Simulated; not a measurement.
# Co2Ca2N2, LDA with spin-orbit coupling: a self-consistent calculation at fixed positions

Program: an electronic-structure code (development build), plane waves with its own PAW datasets. The cell is a known structure type with other elements put in, at an estimated volume. It was generated, and needn't be a real material.

## Input

Lengths are in Å, energies in eV and positions fractional. Keys for the starting density, mixing and convergence are left out.

```yaml
crystal:
  lattice:
    - [3.367873, 0.0, 0.0]
    - [0.0, 3.367873, 0.0]
    - [0.0, 0.0, 7.13008]
  atoms:
    - { symbol: Co, position: [0.0, 0.5, 0.0839], spin: 3, spin_axis: [0.0, 0.0, 1.0] }
    - { symbol: Co, position: [0.5, 0.0, 0.9161], spin: 3, spin_axis: [0.0, 0.0, 1.0] }
    - { symbol: Ca, position: [0.0, 0.5, 0.6503] }
    - { symbol: Ca, position: [0.5, 0.0, 0.3497] }
    - { symbol: "N", position: [0.0, 0.5, 0.33] }
    - { symbol: "N", position: [0.5, 0.0, 0.67] }
kpoints:
  mp_grid: { grid: [5, 5, 3], shift: [0.5, 0.5, 0.5] }
magnetization:
  noncollinear: true
  spin_orbit: true
scf:
  occupations: { method: fermi_dirac }
hamiltonian:
  pseudopotentials: { kind: paw_fr }
  xc: lda
basis:
  ecutwfc: 420
```

## Result

- Free energy: -14421.1065 eV per cell, -2403.5177 eV per atom (its zero depends on the PAW datasets)
- Energy extrapolated to zero smearing: -14421.0103 eV per cell
- Valence electrons: 64
- k-points at the start of the run: 12
- Spin: spinor wavefunctions
- Total spin moment of the cell: about (0.0, 0.0, 4.1) μB

Electrons near each atom are the smooth valence density's integral over a sphere (radii in Å: Co 1.39, Ca 1.40, N 1.02). The spheres may overlap, only waves up to 11 Å⁻¹ are summed, and the values aren't ionic charges. The spin moments are the program's own, under a smooth weight round each atom that overlaps its neighbours', so an atom can show some of a neighbour's spin and they needn't add up to the total.

| Atom | Electrons | Spin moment (x, y, z), μB |
|---|---|---|
| Co 1 | 16.87 | 0.00, 0.00, 1.65 |
| Co 2 | 16.87 | 0.00, 0.00, 1.65 |
| Ca 3 | 8.85 | 0.00, 0.00, 0.05 |
| Ca 4 | 8.85 | 0.00, 0.00, 0.05 |
| N 5 | 4.91 | 0.00, 0.00, 0.43 |
| N 6 | 4.91 | 0.00, 0.00, 0.43 |

Long-wave Fourier components of the smooth valence density, as its integral over the cell times exp(-iG·r), in electrons:

| h k l | d, Å | Re | Im |
|---|---|---|---|
| 0 0 1 | 7.130 | 12.7 | 0.00 |
| 0 0 2 | 3.565 | 5.16 | 0.00 |
| 0 1 1 | 3.045 | 0.00 | 9.51 |
| 0 1 -1 | 3.045 | 0.00 | -9.51 |
| 1 0 1 | 3.045 | 0.00 | -9.51 |
| 1 0 -1 | 3.045 | 0.00 | 9.51 |
| 0 1 2 | 2.448 | 0.00 | 23.5 |
| 0 1 -2 | 2.448 | 0.00 | -23.5 |
| 1 0 2 | 2.448 | 0.00 | -23.5 |
| 1 0 -2 | 2.448 | 0.00 | 23.5 |
| 1 1 0 | 2.381 | -36.1 | 0.00 |
| 1 -1 0 | 2.381 | -36.1 | 0.00 |
| 0 0 3 | 2.377 | 13.9 | 0.00 |
| 1 1 1 | 2.259 | -10.6 | 0.00 |

This state isn't known to be the ground state.
